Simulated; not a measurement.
# La2B12, a composed functional: a self-consistent calculation at fixed positions

Program: an electronic-structure code (development build), plane waves with its own PAW datasets. The cell is a slab in vacuum. It was generated, and needn't be a real material.

## Input

Lengths are in Å, energies in eV and positions fractional. Keys for the starting density, mixing and convergence are left out.

```yaml
crystal:
  lattice:
    - [4.178475, 0.0, 0.0]
    - [0.014, -4.177785, 0.0]
    - [0.0, 0.0, 24.28360428]
  atoms:
    - { symbol: La, position: [0.014206, 0.044611, 0.44813913] }
    - { symbol: La, position: [0.997839, 0.994976, 0.61716246] }
    - { symbol: B, position: [0.538195, 0.221362, 0.36355685] }
    - { symbol: B, position: [0.504775, 0.181864, 0.53351623] }
    - { symbol: B, position: [0.152557, 0.514266, 0.35003041] }
    - { symbol: B, position: [0.212025, 0.461547, 0.53262419] }
    - { symbol: B, position: [0.470684, 0.823272, 0.35459243] }
    - { symbol: B, position: [0.460203, 0.780131, 0.52435278] }
    - { symbol: B, position: [0.751902, 0.450289, 0.35949669] }
    - { symbol: B, position: [0.795729, 0.478716, 0.52051135] }
    - { symbol: B, position: [0.517759, 0.481906, 0.4748478] }
    - { symbol: B, position: [0.504881, 0.477657, 0.64996959] }
    - { symbol: B, position: [0.477314, 0.504483, 0.41032067] }
    - { symbol: B, position: [0.525589, 0.482404, 0.57723739] }
kpoints:
  mp_grid: { grid: [4, 4, 1], shift: [0.5, 0.5, 0.0] }
magnetization:
  spin_polarized: false
scf:
  occupations: { method: fermi_dirac, width: 0.0598 }
  lower_state_search: "off"
hamiltonian:
  pseudopotentials: { kind: paw }
  xc:
    exchange: { pbe: { weight: 1.0, kappa: 0.553, mu: 0.2153 } }
    correlation: lda
efield:
  axis: 3
  dipole_correction: true
  amplitude: -0.127
basis:
  ecutwfc: 420
```

## Result

- Free energy: -14509.3058 eV per cell, -1036.3790 eV per atom (its zero depends on the PAW datasets)
- Energy extrapolated to zero smearing: -14509.2728 eV per cell
- Valence electrons: 58
- k-points at the start of the run: 8
- Spin: not polarised

Electrons near each atom are the smooth valence density's integral over a sphere (radii in Å: La 1.40, B 1.15). The spheres may overlap, only waves up to 11 Å⁻¹ are summed, and the values aren't ionic charges.

| Atom | Electrons |
|---|---|
| La 1 | 8.25 |
| La 2 | 8.15 |
| B 3 | 3.81 |
| B 4 | 3.64 |
| B 5 | 2.78 |
| B 6 | 3.59 |
| B 7 | 2.90 |
| B 8 | 3.50 |
| B 9 | 3.76 |
| B 10 | 3.58 |
| B 11 | 3.70 |
| B 12 | 2.48 |
| B 13 | 3.59 |
| B 14 | 3.59 |

Long-wave Fourier components of the smooth valence density, as its integral over the cell times exp(-iG·r), in electrons:

| h k l | d, Å | Re | Im |
|---|---|---|---|
| 0 0 1 | 24.284 | -47.0 | -1.69 |
| 0 0 2 | 12.142 | 21.8 | 1.67 |
| 0 0 3 | 8.095 | 0.89 | 0.08 |
| 0 0 4 | 6.071 | -9.55 | -1.82 |
| 0 0 5 | 4.857 | 4.93 | 1.72 |
| 1 0 0 | 4.178 | -1.76 | -0.06 |
| 0 1 0 | 4.178 | -1.63 | -3.67 |
| 1 0 1 | 4.118 | 1.24 | 2.52 |
| 1 0 -1 | 4.118 | 1.09 | -2.20 |
| 0 1 1 | 4.117 | 0.41 | 5.76 |
| 0 1 -1 | 4.117 | 1.58 | 0.68 |
| 0 0 6 | 4.047 | 3.54 | 0.24 |
| 1 0 2 | 3.951 | -0.29 | -3.11 |
| 1 0 -2 | 3.951 | -0.01 | 2.28 |

This state isn't known to be the ground state.
